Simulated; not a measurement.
# VPr2Sn, PBE: a self-consistent calculation at fixed positions

Program: an electronic-structure code (development build), plane waves with its own PAW datasets. The cell is a known structure type with other elements put in, then strained and with its atoms displaced. It was generated, and needn't be a real material.

## Input

Lengths are in Å, energies in eV and positions fractional. Keys for the starting density, mixing and convergence are left out.

```yaml
crystal:
  lattice:
    - [-0.029173, 3.663746, 3.665477]
    - [3.676636, 0.000583, 3.635721]
    - [3.685708, 3.643062, -0.008489]
  atoms:
    - { symbol: V, position: [0.514977, 0.532531, 0.487281] }
    - { symbol: Pr, position: [0.299621, 0.290063, 0.172718] }
    - { symbol: Pr, position: [0.706896, 0.791009, 0.780274] }
    - { symbol: Sn, position: [0.014364, 0.987641, 0.984244] }
kpoints:
  mp_grid: { grid: [4, 4, 4], shift: [0.5, 0.0, 0.5] }
magnetization:
  spin_polarized: false
scf:
  occupations: { method: fermi_dirac }
  lower_state_search: "off"
hamiltonian:
  pseudopotentials: { kind: paw }
  xc: pbe
basis:
  ecutwfc: 420
```

## Result

- Free energy: -22804.3341 eV per cell, -5701.0835 eV per atom (its zero depends on the PAW datasets)
- Energy extrapolated to zero smearing: -22803.9776 eV per cell
- Valence electrons: 53
- k-points at the start of the run: 32
- Spin: not polarised

Electrons near each atom are the smooth valence density's integral over a sphere (radii in Å: V 1.40, Pr 1.40, Sn 1.40). The spheres may overlap, only waves up to 11 Å⁻¹ are summed, and the values aren't ionic charges.

| Atom | Electrons |
|---|---|
| V 1 | 11.93 |
| Pr 2 | 10.59 |
| Pr 3 | 10.59 |
| Sn 4 | 12.43 |

Long-wave Fourier components of the smooth valence density, as its integral over the cell times exp(-iG·r), in electrons:

| h k l | d, Å | Re | Im |
|---|---|---|---|
| 1 0 0 | 4.266 | -4.60 | 0.12 |
| 0 0 1 | 4.234 | 5.67 | 1.04 |
| 1 1 1 | 4.221 | -0.41 | 3.22 |
| 0 1 0 | 4.220 | 0.42 | 2.85 |
| 0 1 1 | 3.696 | 5.37 | 1.98 |
| 1 1 0 | 3.655 | 5.41 | 0.84 |
| 1 0 1 | 3.653 | 4.85 | -1.90 |
| 1 0 -1 | 2.612 | 21.4 | -3.83 |
| 1 -1 0 | 2.605 | 22.6 | 1.62 |
| 2 1 1 | 2.591 | 22.5 | -3.59 |
| 1 1 2 | 2.591 | 22.3 | 0.47 |
| 1 2 1 | 2.585 | 21.8 | -5.13 |
| 0 1 -1 | 2.576 | 21.6 | -5.39 |
| 1 -1 -1 | 2.235 | 3.15 | -1.46 |

This state isn't known to be the ground state.
